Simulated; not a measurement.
# Mg2TlLi, r2SCAN: a self-consistent calculation at fixed positions

Program: an electronic-structure code (development build), plane waves with its own PAW datasets. The cell is strained, with displaced atoms. It was generated, and needn't be a real material.

## Input

Lengths are in Å, energies in eV and positions fractional. Keys for the starting density, mixing and convergence are left out.

```yaml
crystal:
  lattice:
    - [0.030365, 3.351443, 3.287893]
    - [3.465533, -0.030232, 3.34849]
    - [3.30651, 3.253017, 0.128791]
  atoms:
    - { symbol: Mg, position: [0.282643, 0.269123, 0.286431] }
    - { symbol: Mg, position: [0.705091, 0.762547, 0.785688] }
    - { symbol: Tl, position: [0.991661, 0.014407, 0.980089] }
    - { symbol: Li, position: [0.543428, 0.485121, 0.570139] }
kpoints:
  mp_grid: { grid: [5, 5, 5], shift: [0.0, 0.5, 0.0] }
magnetization:
  spin_polarized: false
scf:
  occupations: { method: fermi_dirac, width: 0.0506 }
  lower_state_search: "off"
hamiltonian:
  pseudopotentials: { kind: paw }
  xc: r2scan
basis:
  ecutwfc: 500
```

## Result

- Free energy: -15516.3823 eV per cell, -3879.0956 eV per atom (its zero depends on the PAW datasets)
- Energy extrapolated to zero smearing: -15516.3785 eV per cell
- Valence electrons: 36
- k-points at the start of the run: 63
- Spin: not polarised

Electrons near each atom are the smooth valence density's integral over a sphere (radii in Å: Mg 1.40, Tl 1.40, Li 1.40). The spheres may overlap, only waves up to 11 Å⁻¹ are summed, and the values aren't ionic charges.

| Atom | Electrons |
|---|---|
| Mg 1 | 9.08 |
| Mg 2 | 9.02 |
| Tl 3 | 11.63 |
| Li 4 | 2.78 |

Long-wave Fourier components of the smooth valence density, as its integral over the cell times exp(-iG·r), in electrons:

| h k l | d, Å | Re | Im |
|---|---|---|---|
| 0 1 0 | 3.918 | 6.39 | -0.98 |
| 1 1 1 | 3.875 | 11.1 | 0.83 |
| 1 0 0 | 3.825 | 2.89 | 0.89 |
| 0 0 1 | 3.677 | 6.47 | 1.96 |
| 0 1 1 | 3.365 | -4.42 | 4.37 |
| 1 0 1 | 3.315 | -5.05 | 2.74 |
| 1 1 0 | 3.249 | -4.69 | 0.21 |
| 1 -1 0 | 2.409 | 18.8 | 1.85 |
| 1 2 1 | 2.408 | 17.8 | -5.45 |
| 2 1 1 | 2.347 | 16.4 | -3.28 |
| 1 1 2 | 2.316 | 15.9 | -6.27 |
| 0 1 -1 | 2.295 | 18.2 | 1.36 |
| 1 0 -1 | 2.273 | 17.7 | 3.06 |
| 0 2 1 | 2.072 | 2.95 | -0.03 |

This state isn't known to be the ground state.
